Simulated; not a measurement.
# Ag4Na2, PBE: a self-consistent calculation at fixed positions

Program: an electronic-structure code (development build), plane waves with its own PAW datasets. The cell matches entry 1509675 of the Crystallography Open Database, at 1.032 times its volume per atom.

## Input

Lengths are in Å, energies in eV and positions fractional. Keys for the starting density, mixing and convergence are left out.

```yaml
crystal:
  lattice:
    - [0.0, 4.00372, 4.00372]
    - [4.00372, 0.0, 4.00372]
    - [4.00372, 4.00372, 0.0]
  atoms:
    - { symbol: Ag, position: [0.625, 0.625, 0.625] }
    - { symbol: Ag, position: [0.125, 0.625, 0.625] }
    - { symbol: Ag, position: [0.625, 0.625, 0.125] }
    - { symbol: Ag, position: [0.625, 0.125, 0.625] }
    - { symbol: Na, position: [0.0, 0.0, 0.0] }
    - { symbol: Na, position: [0.25, 0.25, 0.25] }
kpoints:
  mp_grid: { grid: [4, 4, 4], shift: [0.0, 0.0, 0.0] }
magnetization:
  spin_polarized: false
scf:
  occupations: { method: fermi_dirac }
  lower_state_search: "off"
hamiltonian:
  pseudopotentials: { kind: paw }
  xc: pbe
basis:
  ecutwfc: 420
```

## Result

- Free energy: -33335.6843 eV per cell, -5555.9474 eV per atom (its zero depends on the PAW datasets)
- Energy extrapolated to zero smearing: -33335.6378 eV per cell
- Valence electrons: 94
- k-points at the start of the run: 8
- Spin: not polarised

Electrons near each atom are the smooth valence density's integral over a sphere (radii in Å: Ag 1.40, Na 1.40). The spheres may overlap, only waves up to 11 Å⁻¹ are summed, and the values aren't ionic charges.

| Atom | Electrons |
|---|---|
| Ag 1 | 18.07 |
| Ag 2 | 18.07 |
| Ag 3 | 18.07 |
| Ag 4 | 18.07 |
| Na 5 | 8.27 |
| Na 6 | 8.27 |

Long-wave Fourier components of the smooth valence density, as its integral over the cell times exp(-iG·r), in electrons:

| h k l | d, Å | Re | Im |
|---|---|---|---|
| 0 0 1 | 4.623 | -14.7 | 14.7 |
| 0 1 0 | 4.623 | -14.7 | 14.7 |
| 1 0 0 | 4.623 | -14.7 | 14.7 |
| 1 1 1 | 4.623 | -14.7 | -14.7 |
| 0 1 -1 | 2.831 | 13.0 | 0.00 |
| 1 0 -1 | 2.831 | 13.0 | 0.00 |
| 1 1 2 | 2.831 | 13.0 | 0.00 |
| 1 2 1 | 2.831 | 13.0 | 0.00 |
| 1 -1 0 | 2.831 | 13.0 | 0.00 |
| 2 1 1 | 2.831 | 13.0 | 0.00 |
| 0 1 2 | 2.414 | 20.8 | 20.8 |
| 0 2 1 | 2.414 | 20.8 | 20.8 |
| 1 0 2 | 2.414 | 20.8 | 20.8 |
| 1 1 -1 | 2.414 | 20.8 | -20.8 |

This state isn't known to be the ground state.
